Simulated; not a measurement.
# Ru2As4, a composed functional: a self-consistent calculation at fixed positions

Program: an electronic-structure code (development build), plane waves with its own PAW datasets. The cell is strained, with displaced atoms. It was generated, and needn't be a real material.

## Input

Lengths are in Å, energies in eV and positions fractional. Keys for the starting density, mixing and convergence are left out.

```yaml
crystal:
  lattice:
    - [5.440425, -0.083303, 0.104494]
    - [-0.094898, 6.399861, 0.039627]
    - [0.057147, 0.019024, 2.997586]
  atoms:
    - { symbol: Ru, position: [0.985865, 0.994677, 0.085159] }
    - { symbol: Ru, position: [0.475042, 0.522322, 0.517002] }
    - { symbol: As, position: [0.173086, 0.395762, 0.001979] }
    - { symbol: As, position: [0.84935, 0.640989, 0.039273] }
    - { symbol: As, position: [0.620508, 0.126128, 0.47754] }
    - { symbol: As, position: [0.303987, 0.838774, 0.46448] }
kpoints:
  mp_grid: { grid: [2, 2, 4], shift: [0, 0, 0] }
magnetization:
  spin_polarized: false
scf:
  occupations: { method: fermi_dirac }
hamiltonian:
  pseudopotentials: { kind: paw }
  xc: { exchange: pbe, correlation: pbe, exx: { coeff: 0.308 } }
basis:
  ecutwfc: 420
```

## Result

The hybrid ran on the mesh above. Its free energy and density were then corrected to a 4×3×6 mesh, by adding the change that a PBE run showed between the two meshes.

- Free energy: -31192.1843 eV per cell, -5198.6974 eV per atom (its zero depends on the PAW datasets)
- Valence electrons: 92
- k-points at the start of the run: 12
- Spin: not polarised

Electrons near each atom are the smooth valence density's integral over a sphere (radii in Å: Ru 1.40, As 1.40). The spheres may overlap, only waves up to 11 Å⁻¹ are summed, and the values aren't ionic charges.

| Atom | Electrons |
|---|---|
| Ru 1 | 15.30 |
| Ru 2 | 15.58 |
| As 3 | 14.41 |
| As 4 | 14.25 |
| As 5 | 14.05 |
| As 6 | 14.44 |

Long-wave Fourier components of the smooth valence density, as its integral over the cell times exp(-iG·r), in electrons:

| h k l | d, Å | Re | Im |
|---|---|---|---|
| 0 1 0 | 6.397 | -2.44 | 6.51 |
| 1 0 0 | 5.436 | -0.02 | -5.21 |
| 1 -1 0 | 4.206 | 5.51 | 1.54 |
| 1 1 0 | 4.081 | 8.63 | 8.47 |
| 0 2 0 | 3.199 | 15.8 | -3.25 |
| 0 0 1 | 2.996 | -1.28 | -10.1 |
| 1 -2 0 | 2.794 | -27.8 | -6.51 |
| 0 1 1 | 2.727 | -5.77 | -6.69 |
| 1 2 0 | 2.721 | 31.0 | 5.44 |
| 2 0 0 | 2.718 | 1.79 | 2.00 |
| 0 1 -1 | 2.699 | -10.9 | 5.10 |
| 1 0 1 | 2.667 | 36.3 | -1.75 |
| 1 0 -1 | 2.582 | 32.8 | 8.13 |
| 2 -1 0 | 2.529 | 25.1 | 0.04 |

This state isn't known to be the ground state.
